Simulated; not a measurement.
# LuTl3, PBE: a self-consistent calculation at fixed positions

Program: an electronic-structure code (development build), plane waves with its own PAW datasets. The cell is a crystal's, with a point defect. It was generated, and needn't be a real material.

## Input

Lengths are in Å, energies in eV and positions fractional. Keys for the starting density, mixing and convergence are left out.

```yaml
crystal:
  lattice:
    - [4.495152, 0.066083, -0.020685]
    - [0.066083, 4.622952, 0.080045]
    - [-0.020685, 0.080045, 4.560273]
  atoms:
    - { symbol: Lu, position: [0.98958, 0.465633, 0.553694] }
    - { symbol: Tl, position: [0.543917, 0.999935, 0.57159] }
    - { symbol: Tl, position: [0.451487, 0.634847, 0.017445] }
    - { symbol: Tl, position: [0.06223, 0.945365, 0.052689] }
kpoints:
  mp_grid: { grid: [4, 4, 4], shift: [0.5, 0.0, 0.0] }
magnetization:
  spin_polarized: false
scf:
  occupations: { method: gaussian, width: 0.1452 }
  lower_state_search: "off"
hamiltonian:
  pseudopotentials: { kind: paw }
  xc: pbe
basis:
  ecutwfc: 420
```

## Result

- Free energy: -49061.3728 eV per cell, -12265.3432 eV per atom (its zero depends on the PAW datasets)
- Energy extrapolated to zero smearing: -49061.3609 eV per cell
- Valence electrons: 64
- k-points at the start of the run: 32
- Spin: not polarised

Electrons near each atom are the smooth valence density's integral over a sphere (radii in Å: Lu 1.40, Tl 1.40). The spheres may overlap, only waves up to 11 Å⁻¹ are summed, and the values aren't ionic charges.

| Atom | Electrons |
|---|---|
| Lu 1 | 22.84 |
| Tl 2 | 11.52 |
| Tl 3 | 11.81 |
| Tl 4 | 11.75 |

Long-wave Fourier components of the smooth valence density, as its integral over the cell times exp(-iG·r), in electrons:

| h k l | d, Å | Re | Im |
|---|---|---|---|
| 0 1 0 | 4.619 | -7.87 | 6.01 |
| 0 0 1 | 4.558 | -9.52 | 6.84 |
| 1 0 0 | 4.494 | 11.0 | -2.53 |
| 0 1 1 | 3.303 | 14.3 | 7.40 |
| 1 1 0 | 3.269 | -10.5 | -7.15 |
| 1 0 -1 | 3.216 | -8.40 | -9.14 |
| 0 1 -1 | 3.189 | 8.69 | 15.6 |
| 1 0 1 | 3.184 | -13.2 | -6.42 |
| 1 -1 0 | 3.175 | -16.1 | 6.39 |
| 1 1 1 | 2.679 | 30.8 | -10.8 |
| 1 -1 -1 | 2.644 | 28.6 | 7.26 |
| 1 1 -1 | 2.635 | 29.6 | 9.32 |
| 1 -1 1 | 2.568 | 23.5 | -11.1 |
| 0 2 0 | 2.310 | 20.9 | 4.22 |

This state isn't known to be the ground state.
